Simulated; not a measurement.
# Cr2Si2Na2, HSE06: a self-consistent calculation at fixed positions

Program: an electronic-structure code (development build), plane waves with its own PAW datasets. The cell is a known structure type with other elements put in, at an estimated volume. It was generated, and needn't be a real material.

## Input

Lengths are in Å, energies in eV and positions fractional. Keys for the starting density, mixing and convergence are left out.

```yaml
crystal:
  lattice:
    - [4.077363, 0.0, 0.0]
    - [0.0, 4.077363, 0.0]
    - [0.0, 0.0, 7.276145]
  atoms:
    - { symbol: Cr, position: [0.75, 0.25, 0.0], spin: 3.0 }
    - { symbol: Cr, position: [0.25, 0.75, 0.0], spin: 3.0 }
    - { symbol: Si, position: [0.25, 0.25, 0.223], spin: 0.0 }
    - { symbol: Si, position: [0.75, 0.75, 0.777], spin: 0.0 }
    - { symbol: Na, position: [0.25, 0.25, 0.622], spin: 0.0 }
    - { symbol: Na, position: [0.75, 0.75, 0.378], spin: 0.0 }
kpoints:
  mp_grid: { grid: [3, 3, 2], shift: [0, 0, 0] }
magnetization:
  spin_polarized: true
scf:
  occupations: { method: cold, width: 0.0884 }
hamiltonian:
  pseudopotentials: { kind: paw }
  xc: hse06
basis:
  ecutwfc: 420
```

## Result

The hybrid ran on the mesh above. Its free energy and density were then corrected to a 5×5×3 mesh, by adding the change that a PBE run showed between the two meshes.

- Free energy: -10998.2432 eV per cell, -1833.0405 eV per atom (its zero depends on the PAW datasets)
- Valence electrons: 54
- k-points at the start of the run: 6
- Spin: collinear
- Total spin moment of the cell: about 6.1 μB

Electrons near each atom are the smooth valence density's integral over a sphere (radii in Å: Cr 1.40, Si 1.40, Na 1.40). The spheres may overlap, only waves up to 11 Å⁻¹ are summed, and the values aren't ionic charges. The spin moments are the program's own, from other spheres that don't overlap.

| Atom | Electrons | Spin moment, μB |
|---|---|---|
| Cr 1 | 13.15 | 3.41 |
| Cr 2 | 13.15 | 3.41 |
| Si 3 | 3.29 | -0.42 |
| Si 4 | 3.29 | -0.42 |
| Na 5 | 8.32 | -0.03 |
| Na 6 | 8.32 | -0.03 |

Long-wave Fourier components of the smooth valence density, as its integral over the cell times exp(-iG·r), in electrons:

| h k l | d, Å | Re | Im |
|---|---|---|---|
| 0 0 1 | 7.276 | 14.9 | 0.00 |
| 0 0 2 | 3.638 | 18.1 | 0.00 |
| 0 1 1 | 3.557 | 6.57 | 0.00 |
| 0 1 -1 | 3.557 | -6.57 | 0.00 |
| 1 0 1 | 3.557 | 6.57 | 0.00 |
| 1 0 -1 | 3.557 | -6.57 | 0.00 |
| 1 1 0 | 2.883 | 3.22 | 0.00 |
| 1 -1 0 | 2.883 | -3.22 | 0.00 |
| 0 1 2 | 2.715 | -13.3 | 0.00 |
| 0 1 -2 | 2.715 | 13.3 | 0.00 |
| 1 0 2 | 2.715 | -13.3 | 0.00 |
| 1 0 -2 | 2.715 | 13.3 | 0.00 |
| 1 1 1 | 2.680 | 26.2 | 0.00 |
| 1 1 -1 | 2.680 | 26.2 | 0.00 |

This state isn't known to be the ground state.
